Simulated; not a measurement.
# Na4Mg2Pb2, r2SCAN: a self-consistent calculation at fixed positions

Program: an electronic-structure code (development build), plane waves with its own PAW datasets. The cell is strained, with displaced atoms. It was generated, and needn't be a real material.

## Input

Lengths are in Å, energies in eV and positions fractional. Keys for the starting density, mixing and convergence are left out.

```yaml
crystal:
  lattice:
    - [5.261958, 0.011169, -0.000501]
    - [-2.621306, 4.435724, -0.104595]
    - [-0.000998, -0.240969, 10.072109]
  atoms:
    - { symbol: Na, position: [0.323192, 0.675315, 0.57661] }
    - { symbol: Na, position: [0.663952, 0.33643, 0.083107] }
    - { symbol: Na, position: [0.310224, 0.655164, 0.919024] }
    - { symbol: Na, position: [0.668519, 0.342087, 0.426662] }
    - { symbol: Mg, position: [0.992086, 0.988448, 0.246984] }
    - { symbol: Mg, position: [0.999757, 0.984147, 0.74674] }
    - { symbol: Pb, position: [0.344137, 0.660045, 0.252889] }
    - { symbol: Pb, position: [0.658017, 0.326181, 0.745433] }
kpoints:
  mp_grid: { grid: [4, 4, 2], shift: [0.0, 0.0, 0.0] }
magnetization:
  spin_polarized: false
scf:
  occupations: { method: methfessel_paxton, width: 0.2597 }
  lower_state_search: "off"
hamiltonian:
  pseudopotentials: { kind: paw }
  xc: r2scan
basis:
  ecutwfc: 500
```

## Result

- Free energy: -33650.6493 eV per cell, -4206.3312 eV per atom (its zero depends on the PAW datasets)
- Energy extrapolated to zero smearing: -33650.6521 eV per cell
- Valence electrons: 84
- k-points at the start of the run: 20
- Spin: not polarised

Electrons near each atom are the smooth valence density's integral over a sphere (radii in Å: Na 1.40, Mg 1.40, Pb 1.40). The spheres may overlap, only waves up to 11 Å⁻¹ are summed, and the values aren't ionic charges.

| Atom | Electrons |
|---|---|
| Na 1 | 8.24 |
| Na 2 | 8.23 |
| Na 3 | 8.22 |
| Na 4 | 8.24 |
| Mg 5 | 8.77 |
| Mg 6 | 8.77 |
| Pb 7 | 12.16 |
| Pb 8 | 12.16 |

Long-wave Fourier components of the smooth valence density, as the integral over the cell of the density times exp(-iG·r), in electrons:

| h k l | d, Å | Re | Im |
|---|---|---|---|
| 0 0 1 | 10.064 | -1.00 | 0.05 |
| 0 0 2 | 5.032 | -22.0 | -1.20 |
| 1 0 0 | 4.535 | -9.07 | -0.23 |
| 1 -1 0 | 4.518 | -8.92 | -1.60 |
| 0 1 0 | 4.438 | -9.83 | 1.15 |
| 1 0 -1 | 4.173 | 4.58 | -1.28 |
| 1 -1 1 | 4.159 | 7.11 | -1.36 |
| 0 1 -1 | 4.133 | -5.22 | -1.21 |
| 1 0 1 | 4.097 | -2.99 | 0.30 |
| 1 -1 -1 | 4.085 | -5.81 | 2.15 |
| 0 1 1 | 3.991 | 4.61 | 0.50 |
| 1 0 -2 | 3.410 | -13.9 | -0.97 |
| 0 1 -2 | 3.409 | -13.4 | 0.32 |
| 1 -1 2 | 3.403 | -16.7 | -0.21 |

This state isn't known to be the ground state.
